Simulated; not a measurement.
# V2Zr2Si2, a composed functional: a self-consistent calculation at fixed positions

Program: an electronic-structure code (development build), plane waves with its own PAW datasets. The cell is strained, with displaced atoms. It was generated, and needn't be a real material.

## Input

Lengths are in Å, energies in eV and positions fractional. Keys for the starting density, mixing and convergence are left out.

```yaml
crystal:
  lattice:
    - [3.845998, 0.011478, 0.018337]
    - [0.011478, 3.786077, 0.040004]
    - [0.035791, 0.07808, 7.34516]
  atoms:
    - { symbol: V, position: [0.014835, 0.988712, 0.011349], spin: 2.0 }
    - { symbol: V, position: [0.48882, 0.544107, 0.98604], spin: -2.0 }
    - { symbol: Zr, position: [0.505536, 0.014779, 0.640628], spin: 0.0 }
    - { symbol: Zr, position: [0.992021, 0.508091, 0.361687], spin: 0.0 }
    - { symbol: Si, position: [0.490161, 0.003091, 0.249955], spin: 0.0 }
    - { symbol: Si, position: [0.98612, 0.522742, 0.752976], spin: 0.0 }
kpoints:
  mp_grid: { grid: [5, 5, 3], shift: [0, 0, 0] }
magnetization:
  spin_polarized: true
scf:
  occupations: { method: methfessel_paxton, width: 0.0121 }
hamiltonian:
  pseudopotentials: { kind: paw }
  xc:
    exchange: pbe
    correlation: pbe
    exx: { coeff: 0.316, omega: 0.338 }
basis:
  ecutwfc: 420
```

## Result

- Free energy: -15472.6392 eV per cell, -2578.7732 eV per atom (its zero depends on the PAW datasets)
- Energy extrapolated to zero smearing: -15472.6392 eV per cell
- Valence electrons: 58
- k-points at the start of the run: 38
- Spin: collinear
- Total spin moment of the cell: about 0.0 μB

Electrons near each atom are the smooth valence density's integral over a sphere (radii in Å: V 1.40, Zr 1.40, Si 1.40). The spheres may overlap, only waves up to 11 Å⁻¹ are summed, and the values aren't ionic charges. The spin moments are the program's own, from other spheres that don't overlap.

| Atom | Electrons | Spin moment, μB |
|---|---|---|
| V 1 | 12.21 | 1.81 |
| V 2 | 12.22 | -1.80 |
| Zr 3 | 9.91 | 0.02 |
| Zr 4 | 9.90 | -0.01 |
| Si 5 | 3.59 | 0.01 |
| Si 6 | 3.62 | -0.01 |

Long-wave Fourier components of the smooth valence density, as its integral over the cell times exp(-iG·r), in electrons:

| h k l | d, Å | Re | Im |
|---|---|---|---|
| 0 0 1 | 7.344 | 10.4 | 0.29 |
| 1 0 0 | 3.846 | -0.03 | -0.92 |
| 0 1 0 | 3.785 | 0.35 | 3.32 |
| 0 0 2 | 3.672 | 12.6 | 0.42 |
| 1 0 1 | 3.420 | -0.22 | -10.7 |
| 0 1 1 | 3.394 | 0.72 | 9.22 |
| 1 0 -1 | 3.394 | 0.12 | 6.89 |
| 0 1 -1 | 3.336 | 0.07 | -2.53 |
| 1 1 0 | 2.706 | 3.41 | -1.10 |
| 1 -1 0 | 2.690 | 3.09 | 0.30 |
| 1 0 2 | 2.668 | 0.08 | 6.06 |
| 0 1 2 | 2.664 | -0.83 | -9.57 |
| 1 0 -2 | 2.643 | 0.26 | -8.61 |
| 0 1 -2 | 2.608 | 1.12 | 14.3 |

This state isn't known to be the ground state.
